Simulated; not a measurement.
# O4Cu2Sr2, r2SCAN +U: a self-consistent calculation at fixed positions

Program: an electronic-structure code (development build), plane waves with its own PAW datasets. The cell matches entry 1525982 of the Crystallography Open Database, at 1.002 times its volume per atom.

## Input

Lengths are in Å, energies in eV and positions fractional. Keys for the starting density, mixing and convergence are left out.

```yaml
crystal:
  lattice:
    - [1.78725711, 8.16524322, 0.0]
    - [1.78725711, -8.16524322, 0.0]
    - [0.0, 0.0, -3.88673383]
  atoms:
    - { symbol: O, position: [0.942, 0.058, 0.75], spin: 0.0 }
    - { symbol: O, position: [0.058, 0.942, 0.25], spin: 0.0 }
    - { symbol: O, position: [0.181, 0.819, 0.75], spin: 0.0 }
    - { symbol: O, position: [0.819, 0.181, 0.25], spin: 0.0 }
    - { symbol: Cu, position: [0.062, 0.938, 0.75], spin: 1.0 }
    - { symbol: Cu, position: [0.938, 0.062, 0.25], spin: 1.0 }
    - { symbol: Sr, position: [0.32, 0.68, 0.75], spin: 0.0 }
    - { symbol: Sr, position: [0.68, 0.32, 0.25], spin: 0.0 }
kpoints:
  mp_grid: { grid: [5, 5, 5], shift: [0.0, 0.0, 0.5] }
magnetization:
  spin_polarized: true
scf:
  occupations: { method: fermi_dirac, width: 0.0557 }
hamiltonian:
  pseudopotentials: { kind: paw }
  xc: r2scan
  hubbard:
    projectors: all-electron-ortho-atomic
    sites: [{ species: Cu, l: d, u_eff: 5.16 }]
basis:
  ecutwfc: 500
```

## Result

- Free energy: -22649.6568 eV per cell, -2831.2071 eV per atom (its zero depends on the PAW datasets)
- Energy extrapolated to zero smearing: -22649.6568 eV per cell
- Valence electrons: 82
- k-points at the start of the run: 27
- Spin: collinear
- Total spin moment of the cell: about 2.0 μB

Electrons near each atom are the smooth valence density's integral over a sphere (radii in Å: O 0.95, Cu 1.40, Sr 1.40). The spheres may overlap, only waves up to 11 Å⁻¹ are summed, and the values aren't ionic charges. The spin moments are the program's own, from other spheres that don't overlap.

| Atom | Electrons | Spin moment, μB |
|---|---|---|
| O 1 | 5.71 | 0.21 |
| O 2 | 5.71 | 0.21 |
| O 3 | 5.73 | 0.08 |
| O 4 | 5.73 | 0.08 |
| Cu 5 | 19.03 | 0.70 |
| Cu 6 | 19.03 | 0.70 |
| Sr 7 | 8.17 | 0.00 |
| Sr 8 | 8.17 | 0.00 |

Long-wave Fourier components of the smooth valence density, as its integral over the cell times exp(-iG·r), in electrons:

| h k l | d, Å | Re | Im |
|---|---|---|---|
| 1 -1 0 | 8.165 | 15.8 | 0.00 |
| 2 -2 0 | 4.083 | -2.48 | 0.00 |
| 1 -1 1 | 3.509 | 14.0 | 0.00 |
| 1 -1 -1 | 3.509 | -14.0 | 0.00 |
| 0 1 0 | 3.492 | 37.0 | 0.00 |
| 1 0 0 | 3.492 | 37.0 | 0.00 |
| 1 -2 0 | 2.988 | 15.5 | 0.00 |
| 2 -1 0 | 2.988 | 15.5 | 0.00 |
| 2 -2 1 | 2.815 | 19.1 | 0.00 |
| 2 -2 -1 | 2.815 | -19.1 | 0.00 |
| 3 -3 0 | 2.722 | -9.42 | 0.00 |
| 0 1 1 | 2.598 | -21.9 | 0.00 |
| 0 1 -1 | 2.598 | 21.9 | 0.00 |
| 1 0 1 | 2.598 | 21.9 | 0.00 |

This state isn't known to be the ground state.
